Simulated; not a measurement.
# Zn2P2Ca, PBE: a self-consistent calculation at fixed positions

Program: an electronic-structure code (development build), plane waves with its own PAW datasets. The cell is strained, with displaced atoms. It was generated, and needn't be a real material.

## Input

Lengths are in Å, energies in eV and positions fractional. Keys for the starting density, mixing and convergence are left out.

```yaml
crystal:
  lattice:
    - [2.076472, 3.567621, -0.018989]
    - [-2.08003, 3.569676, 0.001732]
    - [-0.035079, -0.016866, 6.971858]
  atoms:
    - { symbol: Zn, position: [0.329467, 0.367345, 0.635982] }
    - { symbol: Zn, position: [0.664831, 0.640586, 0.346336] }
    - { symbol: P, position: [0.328557, 0.310004, 0.267479] }
    - { symbol: P, position: [0.662774, 0.662618, 0.741235] }
    - { symbol: Ca, position: [0.951563, 0.014642, 0.002942] }
kpoints:
  mp_grid: { grid: [5, 5, 3], shift: [0.5, 0.0, 0.0] }
magnetization:
  spin_polarized: false
scf:
  occupations: { method: fermi_dirac }
  lower_state_search: "off"
hamiltonian:
  pseudopotentials: { kind: paw }
  xc: pbe
basis:
  ecutwfc: 420
```

## Result

- Free energy: -9969.6664 eV per cell, -1993.9333 eV per atom (its zero depends on the PAW datasets)
- Energy extrapolated to zero smearing: -9969.6662 eV per cell
- Valence electrons: 44
- k-points at the start of the run: 38
- Spin: not polarised

Electrons near each atom are the smooth valence density's integral over a sphere (radii in Å: Zn 1.40, P 1.39, Ca 1.40). The spheres may overlap, only waves up to 11 Å⁻¹ are summed, and the values aren't ionic charges.

| Atom | Electrons |
|---|---|
| Zn 1 | 11.27 |
| Zn 2 | 11.27 |
| P 3 | 4.59 |
| P 4 | 4.55 |
| Ca 5 | 8.42 |

Long-wave Fourier components of the smooth valence density, as its integral over the cell times exp(-iG·r), in electrons:

| h k l | d, Å | Re | Im |
|---|---|---|---|
| 0 0 1 | 6.971 | -5.59 | -0.85 |
| 0 1 0 | 3.593 | -7.90 | -0.51 |
| 1 0 0 | 3.590 | -5.51 | 1.71 |
| 1 1 0 | 3.569 | -2.68 | 1.06 |
| 0 0 2 | 3.486 | -2.94 | -0.48 |
| 1 0 -1 | 3.206 | 2.68 | 2.34 |
| 0 1 1 | 3.202 | 19.6 | -0.33 |
| 0 1 -1 | 3.186 | 6.22 | 0.27 |
| 1 1 -1 | 3.183 | 18.9 | -0.15 |
| 1 0 1 | 3.177 | 19.3 | 2.94 |
| 1 1 1 | 3.170 | -0.05 | 0.98 |
| 1 0 -2 | 2.515 | 19.8 | 0.29 |
| 0 1 2 | 2.510 | -2.62 | -1.31 |
| 1 1 -2 | 2.500 | -6.42 | 2.91 |

This state isn't known to be the ground state.
